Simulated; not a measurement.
# O8C4H4, a composed functional: a self-consistent calculation at fixed positions

Program: an electronic-structure code (development build), plane waves with its own PAW datasets. The cell is strained, with displaced atoms. It was generated, and needn't be a real material.

## Input

Lengths are in Å, energies in eV and positions fractional. Keys for the starting density, mixing and convergence are left out.

```yaml
crystal:
  lattice:
    - [5.199616, 0.058469, 0.024289]
    - [0.06569, 5.995619, 0.069659]
    - [-2.309428, 0.030484, 4.70665]
  atoms:
    - { symbol: O, position: [0.319327, 0.602183, 0.173467] }
    - { symbol: O, position: [0.684702, 0.106625, 0.326367] }
    - { symbol: O, position: [0.6755, 0.396097, 0.821057] }
    - { symbol: O, position: [0.322491, 0.89618, 0.676552] }
    - { symbol: O, position: [0.167269, 0.397373, 0.796498] }
    - { symbol: O, position: [0.834425, 0.892335, 0.704075] }
    - { symbol: O, position: [0.827997, 0.607881, 0.196529] }
    - { symbol: O, position: [0.166184, 0.106733, 0.297808] }
    - { symbol: C, position: [0.35726, 0.502884, 0.000209] }
    - { symbol: C, position: [0.646725, 0.003809, 0.509629] }
    - { symbol: C, position: [0.642393, 0.494325, 0.99484] }
    - { symbol: C, position: [0.352493, 0.997694, 0.497041] }
    - { symbol: H, position: [0.002402, 0.401029, 0.808833] }
    - { symbol: H, position: [0.997668, 0.904314, 0.690021] }
    - { symbol: H, position: [0.00204, 0.599616, 0.187041] }
    - { symbol: H, position: [0.000432, 0.096284, 0.309563] }
kpoints:
  mp_grid: { grid: [4, 3, 4], shift: [0.0, 0.0, 0.5] }
magnetization:
  spin_polarized: false
scf:
  occupations: { method: fermi_dirac }
  lower_state_search: "off"
hamiltonian:
  pseudopotentials: { kind: paw }
  xc: { exchange: { rpbe: 0.19, slater: 0.81 }, correlation: lda }
basis:
  ecutwfc: 420
```

## Result

- Free energy: -5515.5175 eV per cell, -344.7198 eV per atom (its zero depends on the PAW datasets)
- Energy extrapolated to zero smearing: -5515.5175 eV per cell
- Valence electrons: 68
- k-points at the start of the run: 24
- Spin: not polarised

Electrons near each atom are the smooth valence density's integral over a sphere (radii in Å: O 0.95, C 1.06, H 0.66). The spheres may overlap, only waves up to 11 Å⁻¹ are summed, and the values aren't ionic charges.

| Atom | Electrons |
|---|---|
| O 1 | 6.06 |
| O 2 | 5.98 |
| O 3 | 6.08 |
| O 4 | 6.05 |
| O 5 | 6.18 |
| O 6 | 6.24 |
| O 7 | 6.13 |
| O 8 | 6.24 |
| C 9 | 5.96 |
| C 10 | 5.91 |
| C 11 | 5.99 |
| C 12 | 6.10 |
| H 13 | 1.29 |
| H 14 | 1.29 |
| H 15 | 1.17 |
| H 16 | 1.27 |

Long-wave Fourier components of the smooth valence density, as its integral over the cell times exp(-iG·r), in electrons:

| h k l | d, Å | Re | Im |
|---|---|---|---|
| 0 1 0 | 5.993 | -0.17 | -0.05 |
| 0 0 1 | 4.716 | 0.14 | 0.42 |
| 1 0 0 | 4.677 | -3.23 | 0.07 |
| 1 0 -1 | 4.424 | -0.04 | 0.28 |
| 0 1 1 | 3.749 | -22.8 | 0.26 |
| 1 1 0 | 3.743 | 0.73 | 0.19 |
| 0 1 -1 | 3.665 | -22.1 | 0.44 |
| 1 -1 0 | 3.634 | 0.08 | 0.07 |
| 1 1 -1 | 3.571 | 6.43 | 0.33 |
| 1 -1 -1 | 3.548 | 6.32 | 0.17 |
| 0 2 0 | 2.997 | 17.8 | -0.03 |
| 1 0 1 | 2.771 | -0.19 | -0.26 |
| 1 0 -2 | 2.614 | -4.46 | -0.06 |
| 2 0 -1 | 2.594 | 0.02 | -0.44 |

This state isn't known to be the ground state.
